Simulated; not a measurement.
# Si4Lu2Rh4, a composed functional: a self-consistent calculation at fixed positions

Program: an electronic-structure code (development build), plane waves with its own PAW datasets. The cell is a slab in vacuum. It was generated, and needn't be a real material.

## Input

Lengths are in Å, energies in eV and positions fractional. Keys for the starting density, mixing and convergence are left out.

```yaml
crystal:
  lattice:
    - [8.104333, 0.0, 0.0]
    - [-0.99396, 3.897496, 0.0]
    - [0.0, 0.0, 22.06280552]
  atoms:
    - { symbol: Si, position: [0.987845, 0.4328, 0.46458883] }
    - { symbol: Si, position: [0.584077, 0.299776, 0.58149405] }
    - { symbol: Si, position: [0.351027, 0.172658, 0.48056372] }
    - { symbol: Si, position: [0.762336, 0.377646, 0.38526379] }
    - { symbol: Lu, position: [0.648669, 0.772857, 0.48054113] }
    - { symbol: Lu, position: [0.290345, 0.618672, 0.59591102] }
    - { symbol: Rh, position: [0.247958, 0.743295, 0.43637942] }
    - { symbol: Rh, position: [0.893503, 0.416268, 0.55462708] }
    - { symbol: Rh, position: [0.646015, 0.876292, 0.61473621] }
    - { symbol: Rh, position: [0.044186, 0.991946, 0.50753997] }
kpoints:
  mp_grid: { grid: [3, 5, 1], shift: [0.5, 0.5, 0.0] }
magnetization:
  spin_polarized: false
scf:
  occupations: { method: fermi_dirac }
  lower_state_search: "off"
hamiltonian:
  pseudopotentials: { kind: paw }
  xc: { exchange: rpw86, correlation: vwn5 }
efield:
  axis: 3
  dipole_correction: true
  amplitude: 0.209
basis:
  ecutwfc: 420
```

## Result

- Free energy: -58410.7624 eV per cell, -5841.0762 eV per atom (its zero depends on the PAW datasets)
- Energy extrapolated to zero smearing: -58410.6389 eV per cell
- Valence electrons: 134
- k-points at the start of the run: 8
- Spin: not polarised

Electrons near each atom are the smooth valence density's integral over a sphere (radii in Å: Si 1.40, Lu 1.40, Rh 1.40). The spheres may overlap, only waves up to 11 Å⁻¹ are summed, and the values aren't ionic charges.

| Atom | Electrons |
|---|---|
| Si 1 | 4.49 |
| Si 2 | 4.16 |
| Si 3 | 4.12 |
| Si 4 | 2.94 |
| Lu 5 | 22.82 |
| Lu 6 | 22.71 |
| Rh 7 | 16.60 |
| Rh 8 | 16.53 |
| Rh 9 | 16.53 |
| Rh 10 | 16.68 |

Long-wave Fourier components of the smooth valence density, as its integral over the cell times exp(-iG·r), in electrons:

| h k l | d, Å | Re | Im |
|---|---|---|---|
| 0 0 1 | 22.063 | -120 | 19.9 |
| 0 0 2 | 11.031 | 83.6 | -30.1 |
| 1 0 0 | 7.853 | -2.75 | 1.19 |
| 1 0 1 | 7.398 | -1.74 | -6.61 |
| 1 0 -1 | 7.398 | 1.21 | 3.79 |
| 0 0 3 | 7.354 | -40.6 | 25.6 |
| 1 0 2 | 6.397 | 10.2 | 8.58 |
| 1 0 -2 | 6.397 | 4.75 | -3.00 |
| 0 0 4 | 5.516 | 6.14 | -9.07 |
| 1 0 3 | 5.368 | -18.1 | -6.63 |
| 1 0 -3 | 5.368 | -10.9 | -6.59 |
| 1 0 4 | 4.514 | 21.5 | 2.78 |
| 1 0 -4 | 4.514 | 13.0 | 23.0 |
| 0 0 5 | 4.413 | 11.0 | -11.8 |

This state isn't known to be the ground state.
